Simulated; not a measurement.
# Ta2O7SrLi2, PBE: a self-consistent calculation at fixed positions

Program: an electronic-structure code (development build), plane waves with its own PAW datasets. The cell is a slab in vacuum. It was generated, and needn't be a real material.

## Input

Lengths are in Å, energies in eV and positions fractional. Keys for the starting density, mixing and convergence are left out.

```yaml
crystal:
  lattice:
    - [13.102606, 0.0, 0.0]
    - [0.823272, -3.834338, 0.0]
    - [0.0, 0.0, 20.50832394]
  atoms:
    - { symbol: Ta, position: [0.032367, 0.47332, 0.55311966] }
    - { symbol: Ta, position: [0.614759, 0.664998, 0.53095831] }
    - { symbol: O, position: [0.338836, 0.325947, 0.48350351] }
    - { symbol: O, position: [0.50829, 0.711738, 0.46668923] }
    - { symbol: O, position: [0.721535, 0.694004, 0.47547963] }
    - { symbol: O, position: [0.611062, 0.229892, 0.55542227] }
    - { symbol: O, position: [0.134705, 0.422068, 0.4815061] }
    - { symbol: O, position: [0.02185, 0.999518, 0.54308075] }
    - { symbol: Sr, position: [0.840527, 0.094461, 0.55341378] }
    - { symbol: O, position: [0.906746, 0.590243, 0.47926141] }
    - { symbol: Li, position: [0.375074, 0.793864, 0.50730419] }
    - { symbol: Li, position: [0.47098, 0.26369, 0.44457773] }
kpoints:
  mp_grid: { grid: [2, 5, 1], shift: [0.0, 0.5, 0.0] }
magnetization:
  spin_polarized: false
scf:
  occupations: { method: fermi_dirac }
hamiltonian:
  pseudopotentials: { kind: paw }
  xc: pbe
basis:
  ecutwfc: 420
efield:
  axis: 3
  dipole_correction: true
```

## Result

- Free energy: -27789.8786 eV per cell, -2315.8232 eV per atom (its zero depends on the PAW datasets)
- Energy extrapolated to zero smearing: -27789.7804 eV per cell
- Valence electrons: 84
- k-points at the start of the run: 6
- Spin: not polarised

Electrons near each atom are the smooth valence density's integral over a sphere (radii in Å: Ta 1.40, O 0.95, Sr 1.40, Li 1.40). The spheres may overlap, only waves up to 11 Å⁻¹ are summed, and the values aren't ionic charges.

| Atom | Electrons |
|---|---|
| Ta 1 | 11.46 |
| Ta 2 | 12.17 |
| O 3 | 5.41 |
| O 4 | 5.68 |
| O 5 | 5.62 |
| O 6 | 5.79 |
| O 7 | 5.39 |
| O 8 | 5.77 |
| Sr 9 | 8.13 |
| O 10 | 5.43 |
| Li 11 | 3.15 |
| Li 12 | 3.19 |

Long-wave Fourier components of the smooth valence density, as its integral over the cell times exp(-iG·r), in electrons:

| h k l | d, Å | Re | Im |
|---|---|---|---|
| 0 0 1 | 20.508 | -80.4 | 8.13 |
| 1 0 0 | 12.811 | 3.32 | 13.8 |
| 1 0 1 | 10.865 | -6.85 | -7.79 |
| 1 0 -1 | 10.865 | 1.36 | -18.0 |
| 0 0 2 | 10.254 | 70.6 | -14.3 |
| 1 0 2 | 8.005 | 8.65 | 1.22 |
| 1 0 -2 | 8.005 | -6.18 | 19.6 |
| 0 0 3 | 6.836 | -56.4 | 17.2 |
| 2 0 0 | 6.405 | 15.9 | -8.96 |
| 2 0 1 | 6.114 | -11.3 | 11.7 |
| 2 0 -1 | 6.114 | -18.5 | 5.36 |
| 1 0 3 | 6.031 | -8.79 | 4.65 |
| 1 0 -3 | 6.031 | 10.1 | -18.5 |
| 2 0 2 | 5.433 | 5.28 | -13.0 |

This state isn't known to be the ground state.
